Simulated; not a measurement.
# S2TlNi2, r2SCAN with spin-orbit coupling: a self-consistent calculation at fixed positions

Program: an electronic-structure code (development build), plane waves with its own PAW datasets. The cell is a known structure type with other elements put in, at an estimated volume. It was generated, and needn't be a real material.

## Input

Lengths are in Å, energies in eV and positions fractional. Keys for the starting density, mixing and convergence are left out.

```yaml
crystal:
  lattice:
    - [0.0, 3.68602, 0.0]
    - [3.68602, 0.0, 0.0]
    - [1.84301, 1.84301, -6.382795]
  atoms:
    - { symbol: S, position: [0.3474, 0.3474, 0.3052] }
    - { symbol: S, position: [0.6526, 0.6526, 0.6948] }
    - { symbol: Tl, position: [0.0, 0.0, 0.0] }
    - { symbol: Ni, position: [0.75, 0.25, 0.5], spin: 2, spin_axis: [0.58157, 0.46027, -0.67077] }
    - { symbol: Ni, position: [0.25, 0.75, 0.5], spin: 2, spin_axis: [0.58157, 0.46027, -0.67077] }
kpoints:
  mp_grid: { grid: [5, 5, 3], shift: [0.5, 0.5, 0.5] }
magnetization:
  noncollinear: true
  spin_orbit: true
scf:
  occupations: { method: fermi_dirac }
hamiltonian:
  pseudopotentials: { kind: paw_fr }
  xc: r2scan
basis:
  ecutwfc: 500
```

## Result

- Free energy: -24926.0683 eV per cell, -4985.2137 eV per atom (its zero depends on the PAW datasets)
- Energy extrapolated to zero smearing: -24925.9915 eV per cell
- Valence electrons: 61
- k-points at the start of the run: 38
- Spin: spinor wavefunctions
- Total spin moment of the cell: about (0.6, 0.5, -0.7) μB

Electrons near each atom are the smooth valence density's integral over a sphere (radii in Å: S 1.32, Tl 1.40, Ni 1.38). The spheres may overlap, only waves up to 11 Å⁻¹ are summed, and the values aren't ionic charges. The spin moments are the program's own, under a smooth weight round each atom that overlaps its neighbours', so an atom can show some of a neighbour's spin and they needn't add up to the total.

| Atom | Electrons | Spin moment (x, y, z), μB |
|---|---|---|
| S 1 | 5.61 | 0.05, 0.04, -0.06 |
| S 2 | 5.61 | 0.05, 0.04, -0.06 |
| Tl 3 | 11.20 | 0.01, 0.00, -0.01 |
| Ni 4 | 18.19 | 0.22, 0.17, -0.25 |
| Ni 5 | 18.19 | 0.22, 0.17, -0.25 |

Long-wave Fourier components of the smooth valence density, as its integral over the cell times exp(-iG·r), in electrons:

| h k l | d, Å | Re | Im |
|---|---|---|---|
| 0 0 1 | 6.383 | -25.9 | 0.00 |
| 0 1 0 | 3.541 | 4.24 | 0.00 |
| 0 1 1 | 3.541 | 4.24 | 0.00 |
| 1 0 0 | 3.541 | 4.24 | 0.00 |
| 1 0 1 | 3.541 | 4.24 | 0.00 |
| 0 0 2 | 3.191 | 30.9 | 0.00 |
| 0 1 -1 | 2.786 | 10.7 | 0.00 |
| 1 0 -1 | 2.786 | 10.7 | 0.00 |
| 0 1 2 | 2.786 | 10.7 | 0.00 |
| 1 0 2 | 2.786 | 10.7 | 0.00 |
| 1 1 1 | 2.606 | -15.5 | 0.00 |
| 1 -1 0 | 2.606 | -15.5 | 0.00 |
| 1 1 0 | 2.413 | 28.3 | 0.00 |
| 1 -1 1 | 2.413 | 28.3 | 0.00 |

This state isn't known to be the ground state.
